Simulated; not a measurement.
# CsH5, r2SCAN: a self-consistent calculation at fixed positions

Program: an electronic-structure code (development build), plane waves with its own PAW datasets. The system is an isolated atom, molecule or cluster in a periodic box.

## Input

Lengths are in Å, energies in eV and positions fractional. Keys for the starting density, mixing and convergence are left out.

```yaml
crystal:
  lattice:
    - [12.427107, 0.0, 0.0]
    - [0.0, 12.427107, 0.0]
    - [0.0, 0.0, 12.427107]
  atoms:
    - { symbol: Cs, position: [0.5, 0.5, 0.5] }
    - { symbol: H, position: [0.714278035, 0.5, 0.5] }
    - { symbol: H, position: [0.392860982, 0.685570222, 0.5] }
    - { symbol: H, position: [0.392860982, 0.314429778, 0.5] }
    - { symbol: H, position: [0.5, 0.5, 0.714278035] }
    - { symbol: H, position: [0.5, 0.5, 0.285721965] }
kpoints:
  mp_grid: { grid: [1, 1, 1], shift: [0.0, 0.0, 0.0] }
magnetization:
  spin_polarized: false
scf:
  occupations: { method: fermi_dirac }
  lower_state_search: "off"
hamiltonian:
  pseudopotentials: { kind: paw }
  xc: r2scan
basis:
  ecutwfc: 500
```

## Result

- Free energy: -5753.0254 eV per cell, -958.8376 eV per atom (its zero depends on the PAW datasets)
- Energy extrapolated to zero smearing: -5752.8237 eV per cell
- Valence electrons: 14
- k-points at the start of the run: 1
- Spin: not polarised

Electrons near each atom are the smooth valence density's integral over a sphere (radii in Å: Cs 1.40, H 0.66). The spheres may overlap, only waves up to 11 Å⁻¹ are summed, and the values aren't ionic charges.

| Atom | Electrons |
|---|---|
| Cs 1 | 6.64 |
| H 2 | 0.48 |
| H 3 | 0.48 |
| H 4 | 0.48 |
| H 5 | 0.47 |
| H 6 | 0.47 |

Long-wave Fourier components of the smooth valence density, as its integral over the cell times exp(-iG·r), in electrons:

| h k l | d, Å | Re | Im |
|---|---|---|---|
| 0 0 1 | 12.427 | -11.6 | 0.00 |
| 0 1 0 | 12.427 | -11.9 | 0.00 |
| 1 0 0 | 12.427 | -11.9 | -0.30 |
| 0 1 1 | 8.787 | 9.73 | 0.00 |
| 0 1 -1 | 8.787 | 9.73 | 0.00 |
| 1 0 1 | 8.787 | 9.73 | 0.29 |
| 1 0 -1 | 8.787 | 9.73 | 0.29 |
| 1 1 0 | 8.787 | 10.3 | -0.52 |
| 1 -1 0 | 8.787 | 10.3 | -0.52 |
| 1 1 1 | 7.175 | -8.24 | 0.49 |
| 1 1 -1 | 7.175 | -8.24 | 0.49 |
| 1 -1 1 | 7.175 | -8.24 | 0.49 |
| 1 -1 -1 | 7.175 | -8.24 | 0.49 |
| 0 0 2 | 6.214 | 7.73 | 0.00 |

This state isn't known to be the ground state.
